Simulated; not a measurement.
# CuCrS2, a composed functional: a self-consistent calculation at fixed positions

Program: an electronic-structure code (development build), plane waves with its own PAW datasets. The cell is a known structure type with other elements put in, at an estimated volume. It was generated, and needn't be a real material.

## Input

Lengths are in Å, energies in eV and positions fractional. Keys for the starting density, mixing and convergence are left out.

```yaml
crystal:
  lattice:
    - [1.695652, 2.936955, 0.0]
    - [-1.695652, 2.936955, 0.0]
    - [-1.695652, 0.978982, 6.96738]
  atoms:
    - { symbol: Cu, position: [0.8327, 0.3346, 0.4982] }
    - { symbol: Cr, position: [0.3333, 0.3334, 0.9999] }
    - { symbol: S, position: [0.9403, 0.1194, 0.821] }
    - { symbol: S, position: [0.7253, 0.5494, 0.176] }
kpoints:
  mp_grid: { grid: [6, 6, 3], shift: [0.0, 0.5, 0.5] }
magnetization:
  spin_polarized: false
scf:
  occupations: { method: fermi_dirac }
  lower_state_search: "off"
hamiltonian:
  pseudopotentials: { kind: paw }
  xc:
    exchange: { pbe: { weight: 1.0, kappa: 0.574, mu: 0.1085 } }
    correlation: lyp
basis:
  ecutwfc: 420
```

## Result

- Free energy: -11674.7021 eV per cell, -2918.6755 eV per atom (its zero depends on the PAW datasets)
- Energy extrapolated to zero smearing: -11674.6104 eV per cell
- Valence electrons: 45
- k-points at the start of the run: 33
- Spin: not polarised

Electrons near each atom are the smooth valence density's integral over a sphere (radii in Å: Cu 1.40, Cr 1.40, S 1.32). The spheres may overlap, only waves up to 11 Å⁻¹ are summed, and the values aren't ionic charges.

| Atom | Electrons |
|---|---|
| Cu 1 | 18.40 |
| Cr 2 | 13.81 |
| S 3 | 5.52 |
| S 4 | 5.54 |

Long-wave Fourier components of the smooth valence density, as its integral over the cell times exp(-iG·r), in electrons:

| h k l | d, Å | Re | Im |
|---|---|---|---|
| 0 0 1 | 6.967 | -0.60 | -0.15 |
| 0 0 2 | 3.484 | 21.6 | 0.29 |
| 0 1 1 | 2.908 | 4.44 | 7.81 |
| 1 0 0 | 2.908 | 4.43 | 7.81 |
| 1 1 0 | 2.908 | 4.43 | -7.81 |
| 0 1 0 | 2.827 | -12.2 | -20.9 |
| 1 0 -1 | 2.827 | -12.2 | -20.9 |
| 1 1 1 | 2.827 | -12.2 | 20.9 |
| 1 1 -1 | 2.560 | -9.03 | 16.0 |
| 1 0 1 | 2.560 | -9.03 | -16.0 |
| 0 1 2 | 2.560 | -9.03 | -16.0 |
| 0 1 -1 | 2.403 | 1.15 | 1.62 |
| 1 0 -2 | 2.403 | 1.15 | 1.62 |
| 1 1 2 | 2.403 | 1.15 | -1.62 |

This state isn't known to be the ground state.
